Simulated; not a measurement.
# TaAl3, RPBE: a self-consistent calculation at fixed positions

Program: an electronic-structure code (development build), plane waves with its own PAW datasets. The cell is strained, with displaced atoms. It was generated, and needn't be a real material.

## Input

Lengths are in Å, energies in eV and positions fractional. Keys for the starting density, mixing and convergence are left out.

```yaml
crystal:
  lattice:
    - [0.008254, 3.862825, -0.024358]
    - [3.880235, 0.008254, -0.012892]
    - [1.958575, 1.962617, -4.344121]
  atoms:
    - { symbol: Ta, position: [0.529379, 0.533964, 0.980016] }
    - { symbol: Al, position: [0.005794, 0.006836, 0.974478] }
    - { symbol: Al, position: [0.744423, 0.236623, 0.487021] }
    - { symbol: Al, position: [0.266366, 0.730554, 0.514955] }
kpoints:
  mp_grid: { grid: [5, 5, 4], shift: [0.0, 0.5, 0.5] }
magnetization:
  spin_polarized: false
scf:
  occupations: { method: fermi_dirac }
  lower_state_search: "off"
hamiltonian:
  pseudopotentials: { kind: paw }
  xc: rpbe
basis:
  ecutwfc: 420
```

## Result

- Free energy: -11567.0662 eV per cell, -2891.7665 eV per atom (its zero depends on the PAW datasets)
- Energy extrapolated to zero smearing: -11567.0540 eV per cell
- Valence electrons: 22
- k-points at the start of the run: 50
- Spin: not polarised

Electrons near each atom are the smooth valence density's integral over a sphere (radii in Å: Ta 1.40, Al 1.40). The spheres may overlap, only waves up to 11 Å⁻¹ are summed, and the values aren't ionic charges.

| Atom | Electrons |
|---|---|
| Ta 1 | 11.29 |
| Al 2 | 2.37 |
| Al 3 | 2.30 |
| Al 4 | 2.32 |

Long-wave Fourier components of the smooth valence density, as its integral over the cell times exp(-iG·r), in electrons:

| h k l | d, Å | Re | Im |
|---|---|---|---|
| 0 0 1 | 4.325 | 7.68 | 1.42 |
| 0 1 1 | 3.549 | -7.09 | 0.81 |
| 1 0 1 | 3.543 | -6.66 | 0.59 |
| 0 1 0 | 3.532 | -6.80 | 1.67 |
| 1 0 0 | 3.511 | -6.92 | 1.44 |
| 1 1 1 | 2.743 | 5.32 | -1.62 |
| 1 -1 0 | 2.732 | 5.52 | 0.27 |
| 1 1 2 | 2.331 | 4.53 | -0.64 |
| 1 0 2 | 2.325 | -4.42 | -0.28 |
| 0 1 2 | 2.322 | -4.37 | -0.17 |
| 1 -1 1 | 2.314 | 4.43 | 0.68 |
| 0 1 -1 | 2.307 | -4.07 | 1.45 |
| 1 -1 -1 | 2.305 | 4.44 | -0.44 |
| 1 1 0 | 2.303 | 4.07 | -1.70 |

This state isn't known to be the ground state.
